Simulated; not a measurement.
# Nd4Ge6Li4, PBE: a self-consistent calculation at fixed positions

Program: an electronic-structure code (development build), plane waves with its own PAW datasets. The cell matches entry 4328550 of the Crystallography Open Database, at 1.008 times its volume per atom.

## Input

Lengths are in Å, energies in eV and positions fractional. Keys for the starting density, mixing and convergence are left out.

```yaml
crystal:
  lattice:
    - [4.434169, 0.0, 0.0]
    - [2.217084, -9.354249, 0.0]
    - [0.0, 0.0, -6.909149]
  atoms:
    - { symbol: Nd, position: [0.44815, 0.1037, 0.75] }
    - { symbol: Nd, position: [0.55185, 0.8963, 0.25] }
    - { symbol: Nd, position: [0.65822, 0.68356, 0.75] }
    - { symbol: Nd, position: [0.34178, 0.31644, 0.25] }
    - { symbol: Ge, position: [0.06152, 0.87696, 0.93213] }
    - { symbol: Ge, position: [0.93848, 0.12304, 0.43213] }
    - { symbol: Ge, position: [0.93848, 0.12304, 0.06787] }
    - { symbol: Ge, position: [0.06152, 0.87696, 0.56787] }
    - { symbol: Ge, position: [0.28004, 0.43992, 0.75] }
    - { symbol: Ge, position: [0.71996, 0.56008, 0.25] }
    - { symbol: Li, position: [0.1904, 0.6192, 0.4395] }
    - { symbol: Li, position: [0.8096, 0.3808, 0.9395] }
    - { symbol: Li, position: [0.8096, 0.3808, 0.5605] }
    - { symbol: Li, position: [0.1904, 0.6192, 0.0605] }
kpoints:
  mp_grid: { grid: [4, 2, 3], shift: [0.5, 0.0, 0.0] }
magnetization:
  spin_polarized: false
scf:
  occupations: { method: fermi_dirac }
  lower_state_search: "off"
hamiltonian:
  pseudopotentials: { kind: paw }
  xc: pbe
basis:
  ecutwfc: 420
```

## Result

- Free energy: -55915.6122 eV per cell, -3993.9723 eV per atom (its zero depends on the PAW datasets)
- Energy extrapolated to zero smearing: -55914.3673 eV per cell
- Valence electrons: 152
- k-points at the start of the run: 8
- Spin: not polarised

Electrons near each atom are the smooth valence density's integral over a sphere (radii in Å: Nd 1.40, Ge 1.40, Li 1.40). The spheres may overlap, only waves up to 11 Å⁻¹ are summed, and the values aren't ionic charges.

| Atom | Electrons |
|---|---|
| Nd 1 | 11.52 |
| Nd 2 | 11.52 |
| Nd 3 | 11.55 |
| Nd 4 | 11.55 |
| Ge 5 | 13.10 |
| Ge 6 | 13.10 |
| Ge 7 | 13.10 |
| Ge 8 | 13.10 |
| Ge 9 | 12.97 |
| Ge 10 | 12.97 |
| Li 11 | 2.95 |
| Li 12 | 2.95 |
| Li 13 | 2.95 |
| Li 14 | 2.95 |

Long-wave Fourier components of the smooth valence density, as its integral over the cell times exp(-iG·r), in electrons:

| h k l | d, Å | Re | Im |
|---|---|---|---|
| 0 1 0 | 9.354 | 15.1 | 0.00 |
| 0 1 1 | 5.558 | -9.26 | 0.00 |
| 0 1 -1 | 5.558 | 9.26 | 0.00 |
| 0 2 0 | 4.677 | 11.1 | 0.00 |
| 1 0 0 | 4.315 | 13.6 | 0.00 |
| 1 1 0 | 4.315 | 13.6 | 0.00 |
| 0 2 1 | 3.873 | -7.56 | 0.00 |
| 0 2 -1 | 3.873 | 7.56 | 0.00 |
| 1 0 1 | 3.660 | 16.6 | 0.00 |
| 1 0 -1 | 3.660 | -16.6 | 0.00 |
| 1 1 1 | 3.660 | -16.6 | 0.00 |
| 1 1 -1 | 3.660 | 16.6 | 0.00 |
| 1 -1 0 | 3.614 | 27.7 | 0.00 |
| 1 2 0 | 3.614 | 27.7 | 0.00 |

This state isn't known to be the ground state.
